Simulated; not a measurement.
# Ni4Os4Se8, PBE: a self-consistent calculation at fixed positions

Program: an electronic-structure code (development build), plane waves with its own PAW datasets. The cell is a known structure type with other elements put in, then strained and with its atoms displaced. It was generated, and needn't be a real material.

## Input

Lengths are in Å, energies in eV and positions fractional. Keys for the starting density, mixing and convergence are left out.

```yaml
crystal:
  lattice:
    - [6.596846, 0.083041, 0.039879]
    - [0.092475, 7.164527, -0.002059]
    - [-0.832215, -0.012958, 6.955404]
  atoms:
    - { symbol: Ni, position: [0.074567, 0.667328, 0.00853] }
    - { symbol: Ni, position: [0.917512, 0.127997, 0.46686] }
    - { symbol: Ni, position: [0.969891, 0.35054, 0.943237] }
    - { symbol: Ni, position: [0.079867, 0.826905, 0.567645] }
    - { symbol: Os, position: [0.286419, 0.047042, 0.200392] }
    - { symbol: Os, position: [0.663022, 0.513171, 0.32348] }
    - { symbol: Os, position: [0.694494, 0.942049, 0.801596] }
    - { symbol: Os, position: [0.266899, 0.445841, 0.706727] }
    - { symbol: Se, position: [0.119986, 0.315801, 0.29011] }
    - { symbol: Se, position: [0.897863, 0.889012, 0.189395] }
    - { symbol: Se, position: [0.932526, 0.60982, 0.706802] }
    - { symbol: Se, position: [0.100387, 0.123832, 0.756789] }
    - { symbol: Se, position: [0.573782, 0.267512, 0.026947] }
    - { symbol: Se, position: [0.41816, 0.806714, 0.481425] }
    - { symbol: Se, position: [0.440414, 0.773643, 0.985028] }
    - { symbol: Se, position: [0.583185, 0.242823, 0.508031] }
kpoints:
  mp_grid: { grid: [3, 3, 3], shift: [0.5, 0.0, 0.0] }
magnetization:
  spin_polarized: false
scf:
  occupations: { method: fermi_dirac }
  lower_state_search: "off"
hamiltonian:
  pseudopotentials: { kind: paw }
  xc: pbe
basis:
  ecutwfc: 420
```

## Result

- Free energy: -112638.6667 eV per cell, -7039.9167 eV per atom (its zero depends on the PAW datasets)
- Energy extrapolated to zero smearing: -112638.3658 eV per cell
- Valence electrons: 264
- k-points at the start of the run: 14
- Spin: not polarised

Electrons near each atom are the smooth valence density's integral over a sphere (radii in Å: Ni 1.38, Os 1.40, Se 1.40). The spheres may overlap, only waves up to 11 Å⁻¹ are summed, and the values aren't ionic charges.

| Atom | Electrons |
|---|---|
| Ni 1 | 17.59 |
| Ni 2 | 17.77 |
| Ni 3 | 17.57 |
| Ni 4 | 17.76 |
| Os 5 | 14.59 |
| Os 6 | 14.40 |
| Os 7 | 14.36 |
| Os 8 | 14.46 |
| Se 9 | 15.12 |
| Se 10 | 14.89 |
| Se 11 | 15.35 |
| Se 12 | 15.17 |
| Se 13 | 14.76 |
| Se 14 | 14.86 |
| Se 15 | 14.91 |
| Se 16 | 14.98 |

Long-wave Fourier components of the smooth valence density, as its integral over the cell times exp(-iG·r), in electrons:

| h k l | d, Å | Re | Im |
|---|---|---|---|
| 0 1 0 | 7.163 | 11.4 | -4.81 |
| 0 0 1 | 6.960 | -2.12 | 8.28 |
| 1 0 0 | 6.553 | 39.5 | -9.20 |
| 1 0 -1 | 5.065 | -2.45 | -18.1 |
| 0 1 -1 | 4.994 | -4.44 | 13.3 |
| 0 1 1 | 4.990 | -24.3 | -1.75 |
| 1 1 0 | 4.897 | 7.51 | 0.38 |
| 1 -1 0 | 4.775 | -11.0 | 1.01 |
| 1 0 1 | 4.524 | 4.89 | 13.2 |
| 1 1 -1 | 4.175 | -9.63 | 15.1 |
| 1 -1 -1 | 4.097 | -2.54 | 17.8 |
| 1 1 1 | 3.854 | -47.6 | -6.73 |
| 1 -1 1 | 3.796 | -34.1 | -9.54 |
| 0 2 0 | 3.581 | -32.9 | 14.6 |

This state isn't known to be the ground state.
